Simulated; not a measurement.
# La3Br3Ga, r2SCAN: a self-consistent calculation at fixed positions

Program: an electronic-structure code (development build), plane waves with its own PAW datasets. The cell is disordered. It was generated, and needn't be a real material.

## Input

Lengths are in Å, energies in eV and positions fractional. Keys for the starting density, mixing and convergence are left out.

```yaml
crystal:
  lattice:
    - [6.076489, 1.159233, -0.310388]
    - [0.842211, 5.953713, 0.629792]
    - [-1.757794, 0.299376, 6.685374]
  atoms:
    - { symbol: La, position: [0.282339, 0.551674, 0.290149] }
    - { symbol: La, position: [0.798486, 0.895381, 0.485536] }
    - { symbol: La, position: [0.855724, 0.335709, 0.82685] }
    - { symbol: Br, position: [0.237737, 0.047514, 0.440126] }
    - { symbol: Br, position: [0.816457, 0.41767, 0.270652] }
    - { symbol: Br, position: [0.394142, 0.213249, 0.82928] }
    - { symbol: Ga, position: [0.456464, 0.750611, 0.932028] }
kpoints:
  mp_grid: { grid: [3, 3, 3], shift: [0.0, 0.5, 0.5] }
magnetization:
  spin_polarized: false
scf:
  occupations: { method: fermi_dirac }
  lower_state_search: "off"
hamiltonian:
  pseudopotentials: { kind: paw }
  xc: r2scan
basis:
  ecutwfc: 500
```

## Result

- Free energy: -30966.9342 eV per cell, -4423.8477 eV per atom (its zero depends on the PAW datasets)
- Energy extrapolated to zero smearing: -30966.8034 eV per cell
- Valence electrons: 67
- k-points at the start of the run: 14
- Spin: not polarised

Electrons near each atom are the smooth valence density's integral over a sphere (radii in Å: La 1.40, Br 1.40, Ga 1.40). The spheres may overlap, only waves up to 11 Å⁻¹ are summed, and the values aren't ionic charges.

| Atom | Electrons |
|---|---|
| La 1 | 8.17 |
| La 2 | 8.18 |
| La 3 | 8.16 |
| Br 4 | 6.21 |
| Br 5 | 6.20 |
| Br 6 | 6.13 |
| Ga 7 | 11.80 |

Long-wave Fourier components of the smooth valence density, as its integral over the cell times exp(-iG·r), in electrons:

| h k l | d, Å | Re | Im |
|---|---|---|---|
| 0 0 1 | 6.461 | 0.83 | 0.79 |
| 0 1 0 | 5.597 | -3.52 | 2.69 |
| 1 0 0 | 5.520 | -7.24 | -0.94 |
| 1 0 -1 | 5.162 | -7.36 | 2.43 |
| 1 1 0 | 4.931 | 2.18 | -11.3 |
| 0 1 1 | 4.781 | -4.25 | 8.21 |
| 1 1 -1 | 4.153 | -2.39 | -10.2 |
| 0 1 -1 | 3.834 | -10.2 | -2.13 |
| 1 1 1 | 3.722 | 9.78 | -14.6 |
| 1 0 1 | 3.627 | -13.3 | -6.98 |
| 1 -1 -1 | 3.515 | -8.83 | 8.08 |
| 1 -1 0 | 3.364 | -4.04 | 8.56 |
| 1 0 -2 | 3.330 | -8.87 | 6.69 |
| 0 0 2 | 3.231 | 1.81 | 19.8 |

This state isn't known to be the ground state.
